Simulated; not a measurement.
# CsCdN3O6, a composed functional: a self-consistent calculation at fixed positions

Program: an electronic-structure code (development build), plane waves with its own PAW datasets. The cell is a known structure type with other elements put in, then strained and with its atoms displaced. It was generated, and needn't be a real material.

## Input

Lengths are in Å, energies in eV and positions fractional. Keys for the starting density, mixing and convergence are left out.

```yaml
crystal:
  lattice:
    - [5.435505, 0.137381, -0.095127]
    - [0.137381, 5.498481, -0.046953]
    - [-0.095127, -0.046953, 5.290435]
  atoms:
    - { symbol: Cs, position: [0.994806, 0.99515, 0.998313] }
    - { symbol: Cd, position: [0.495316, 0.501237, 0.499993] }
    - { symbol: "N", position: [0.001526, 0.499254, 0.508596] }
    - { symbol: "N", position: [0.499626, 0.998528, 0.498909] }
    - { symbol: "N", position: [0.497256, 0.500629, 0.99992] }
    - { symbol: O, position: [0.002327, 0.242206, 0.505514] }
    - { symbol: O, position: [0.001263, 0.754291, 0.499824] }
    - { symbol: O, position: [0.499288, 0.999405, 0.243252] }
    - { symbol: O, position: [0.505306, 0.000774, 0.759585] }
    - { symbol: O, position: [0.241591, 0.49745, 0.99647] }
    - { symbol: O, position: [0.761629, 0.498191, 0.000632] }
kpoints:
  mp_grid: { grid: [4, 4, 4], shift: [0.0, 0.0, 0.5] }
magnetization:
  spin_polarized: false
scf:
  occupations: { method: fermi_dirac }
  lower_state_search: "off"
hamiltonian:
  pseudopotentials: { kind: paw }
  xc: { exchange: r2scan, correlation: pbe }
basis:
  ecutwfc: 500
```

## Result

- Free energy: -18493.7673 eV per cell, -1681.2516 eV per atom (its zero depends on the PAW datasets)
- Energy extrapolated to zero smearing: -18493.5557 eV per cell
- Valence electrons: 80
- k-points at the start of the run: 32
- Spin: not polarised

Electrons near each atom are the smooth valence density's integral over a sphere (radii in Å: Cs 1.40, Cd 1.40, N 1.02, O 0.95). The spheres may overlap, only waves up to 11 Å⁻¹ are summed, and the values aren't ionic charges.

| Atom | Electrons |
|---|---|
| Cs 1 | 6.74 |
| Cd 2 | 18.45 |
| N 3 | 5.07 |
| N 4 | 5.26 |
| N 5 | 5.07 |
| O 6 | 5.58 |
| O 7 | 5.60 |
| O 8 | 5.67 |
| O 9 | 5.63 |
| O 10 | 5.62 |
| O 11 | 5.55 |

Long-wave Fourier components of the smooth valence density, as its integral over the cell times exp(-iG·r), in electrons:

| h k l | d, Å | Re | Im |
|---|---|---|---|
| 0 1 0 | 5.493 | -15.0 | 0.22 |
| 1 0 0 | 5.428 | -14.6 | -0.39 |
| 0 0 1 | 5.287 | -14.7 | 0.56 |
| 1 1 0 | 3.961 | 6.25 | 0.76 |
| 1 0 -1 | 3.855 | 6.48 | 0.26 |
| 0 1 -1 | 3.840 | 6.23 | 0.15 |
| 0 1 1 | 3.779 | 6.57 | -0.41 |
| 1 -1 0 | 3.768 | 6.06 | 0.88 |
| 1 0 1 | 3.723 | 6.15 | 1.16 |
| 1 1 -1 | 3.228 | -1.99 | 0.13 |
| 1 1 1 | 3.115 | -2.49 | -0.17 |
| 1 -1 -1 | 3.088 | -1.97 | -0.34 |
| 1 -1 1 | 3.050 | -2.83 | -0.61 |
| 0 2 0 | 2.746 | 31.5 | 0.04 |

This state isn't known to be the ground state.
